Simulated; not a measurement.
# Ba2Cr2S4, PBEsol +U with spin-orbit coupling: a self-consistent calculation at fixed positions

Program: an electronic-structure code (development build), plane waves with its own PAW datasets. The cell is strained, with displaced atoms. It was generated, and needn't be a real material.

## Input

Lengths are in Å, energies in eV and positions fractional. Keys for the starting density, mixing and convergence are left out.

```yaml
crystal:
  lattice:
    - [4.166063, 0.048299, -0.013921]
    - [0.054351, 4.685062, -0.054062]
    - [-0.030854, -0.10648, 9.442221]
  atoms:
    - { symbol: Ba, position: [0.228691, 0.830785, 0.309483] }
    - { symbol: Ba, position: [0.767049, 0.274085, 0.657299] }
    - { symbol: Cr, position: [0.727069, 0.250691, 0.099996], spin: 3, spin_axis: [0.99993, 0.01159, -0.00334] }
    - { symbol: Cr, position: [0.208023, 0.747676, 0.903629], spin: 3, spin_axis: [0.99993, 0.01159, -0.00334] }
    - { symbol: S, position: [0.767137, 0.709948, 0.065959] }
    - { symbol: S, position: [0.29578, 0.212332, 0.947804] }
    - { symbol: S, position: [0.812976, 0.311269, 0.33886] }
    - { symbol: S, position: [0.269646, 0.726792, 0.63404] }
kpoints:
  mp_grid: { grid: [4, 4, 2], shift: [0.5, 0.0, 0.5] }
magnetization:
  noncollinear: true
  spin_orbit: true
scf:
  occupations: { method: gaussian, width: 0.1566 }
hamiltonian:
  pseudopotentials: { kind: paw_fr }
  xc: pbesol
  hubbard:
    projectors: all-electron-ortho-atomic
    sites: [{ species: Cr, l: d, u_eff: 3.53 }]
basis:
  ecutwfc: 420
```

## Result

- Free energy: -21978.9544 eV per cell, -2747.3693 eV per atom (its zero depends on the PAW datasets)
- Energy extrapolated to zero smearing: -21978.9535 eV per cell
- Valence electrons: 72
- k-points at the start of the run: 32
- Spin: spinor wavefunctions
- Total spin moment of the cell: about (8.0, 0.1, -0.1) μB

Electrons near each atom are the smooth valence density's integral over a sphere (radii in Å: Ba 1.40, Cr 1.40, S 1.32). The spheres may overlap, only waves up to 11 Å⁻¹ are summed, and the values aren't ionic charges. The spin moments are the program's own, under a smooth weight round each atom that overlaps its neighbours', so an atom can show some of a neighbour's spin and they needn't add up to the total.

| Atom | Electrons | Spin moment (x, y, z), μB |
|---|---|---|
| Ba 1 | 7.43 | 0.02, 0.00, 0.00 |
| Ba 2 | 7.39 | 0.01, 0.00, 0.00 |
| Cr 3 | 13.50 | 3.24, 0.01, -0.21 |
| Cr 4 | 13.19 | 3.36, 0.04, 0.11 |
| S 5 | 5.55 | 0.06, 0.00, 0.00 |
| S 6 | 5.53 | 0.07, 0.00, 0.00 |
| S 7 | 5.46 | 0.04, 0.00, 0.00 |
| S 8 | 5.35 | 0.00, 0.00, 0.00 |

Eigenvalues of the Hubbard occupation matrices (spin and orbital together):

- Cr 3 3d: 0.05 0.07 0.07 0.09 0.23 0.45 0.96 0.97 0.97 0.98
- Cr 4 3d: 0.04 0.05 0.06 0.07 0.18 0.46 0.97 0.98 0.98 0.99

Long-wave Fourier components of the smooth valence density, as its integral over the cell times exp(-iG·r), in electrons:

| h k l | d, Å | Re | Im |
|---|---|---|---|
| 0 0 1 | 9.440 | 17.3 | -2.12 |
| 0 0 2 | 4.720 | 4.67 | -2.64 |
| 0 1 0 | 4.683 | -0.56 | -0.43 |
| 0 1 -1 | 4.234 | 7.78 | 2.22 |
| 1 0 0 | 4.165 | 2.98 | 0.12 |
| 0 1 1 | 4.158 | -6.76 | -1.12 |
| 1 0 -1 | 3.820 | -12.3 | -0.40 |
| 1 0 1 | 3.802 | 11.1 | 0.04 |
| 0 1 -2 | 3.363 | 14.4 | -2.34 |
| 0 1 2 | 3.287 | -15.6 | 2.23 |
| 1 1 0 | 3.149 | 25.2 | -0.55 |
| 0 0 3 | 3.147 | 9.59 | 3.53 |
| 1 0 -2 | 3.133 | -23.1 | -4.42 |
| 1 0 2 | 3.114 | 21.1 | 4.04 |

This state isn't known to be the ground state.
